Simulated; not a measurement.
# Al3CsPt10Sr2, PBE: a self-consistent calculation at fixed positions

Program: an electronic-structure code (development build), plane waves with its own PAW datasets. The cell is a known structure type with other elements put in, then strained and with its atoms displaced. It was generated, and needn't be a real material.

## Input

Lengths are in Å, energies in eV and positions fractional. Keys for the starting density, mixing and convergence are left out.

```yaml
crystal:
  lattice:
    - [4.335271, -0.063534, -0.030391]
    - [-0.063534, 4.46884, 0.056448]
    - [-0.119879, 0.222658, 17.085472]
  atoms:
    - { symbol: Al, position: [0.996072, 0.973272, 0.284349] }
    - { symbol: Al, position: [0.974448, 0.007685, 0.717518] }
    - { symbol: Cs, position: [0.507085, 0.500148, 0.496491] }
    - { symbol: Al, position: [0.028828, 0.045388, 0.008585] }
    - { symbol: Pt, position: [0.005215, 0.004802, 0.130573] }
    - { symbol: Pt, position: [0.025165, 0.986442, 0.863823] }
    - { symbol: Pt, position: [0.978375, 0.504512, 0.986806] }
    - { symbol: Pt, position: [0.501534, 0.993194, 0.988234] }
    - { symbol: Sr, position: [0.5134, 0.511575, 0.136566] }
    - { symbol: Sr, position: [0.480698, 0.438241, 0.856118] }
    - { symbol: Pt, position: [0.946885, 0.980788, 0.399935] }
    - { symbol: Pt, position: [0.03023, 0.015641, 0.599541] }
    - { symbol: Pt, position: [0.977742, 0.532694, 0.252147] }
    - { symbol: Pt, position: [0.48665, 0.987325, 0.264027] }
    - { symbol: Pt, position: [0.005223, 0.546848, 0.736605] }
    - { symbol: Pt, position: [0.51873, 0.054455, 0.739699] }
kpoints:
  mp_grid: { grid: [4, 4, 1], shift: [0.5, 0.0, 0.0] }
magnetization:
  spin_polarized: false
scf:
  occupations: { method: fermi_dirac }
  lower_state_search: "off"
hamiltonian:
  pseudopotentials: { kind: paw }
  xc: pbe
basis:
  ecutwfc: 420
```

## Result

- Free energy: -139596.8811 eV per cell, -8724.8051 eV per atom (its zero depends on the PAW datasets)
- Energy extrapolated to zero smearing: -139596.7723 eV per cell
- Valence electrons: 218
- k-points at the start of the run: 8
- Spin: not polarised

Electrons near each atom are the smooth valence density's integral over a sphere (radii in Å: Al 1.40, Cs 1.40, Pt 1.40, Sr 1.40). The spheres may overlap, only waves up to 11 Å⁻¹ are summed, and the values aren't ionic charges.

| Atom | Electrons |
|---|---|
| Al 1 | 4.83 |
| Al 2 | 4.87 |
| Cs 3 | 6.69 |
| Al 4 | 4.55 |
| Pt 5 | 17.12 |
| Pt 6 | 17.01 |
| Pt 7 | 17.12 |
| Pt 8 | 17.17 |
| Sr 9 | 8.19 |
| Sr 10 | 8.32 |
| Pt 11 | 17.03 |
| Pt 12 | 16.98 |
| Pt 13 | 17.14 |
| Pt 14 | 17.13 |
| Pt 15 | 17.11 |
| Pt 16 | 17.20 |

Long-wave Fourier components of the smooth valence density, as its integral over the cell times exp(-iG·r), in electrons:

| h k l | d, Å | Re | Im |
|---|---|---|---|
| 0 0 1 | 17.080 | 31.2 | 3.06 |
| 0 0 2 | 8.540 | -24.3 | 3.56 |
| 0 0 3 | 5.693 | 10.6 | 4.44 |
| 0 1 0 | 4.466 | 42.7 | 3.21 |
| 0 1 1 | 4.348 | 0.90 | -0.70 |
| 1 0 0 | 4.334 | 40.6 | 3.27 |
| 0 1 -1 | 4.295 | -14.6 | -0.66 |
| 0 0 4 | 4.270 | 26.1 | 8.01 |
| 1 0 -1 | 4.214 | -10.8 | -2.46 |
| 1 0 1 | 4.187 | 0.66 | -1.46 |
| 0 1 2 | 4.000 | 0.11 | -0.11 |
| 0 1 -2 | 3.917 | 4.26 | -4.65 |
| 1 0 -2 | 3.886 | 5.38 | 3.87 |
| 1 0 2 | 3.844 | -1.84 | -2.42 |

This state isn't known to be the ground state.
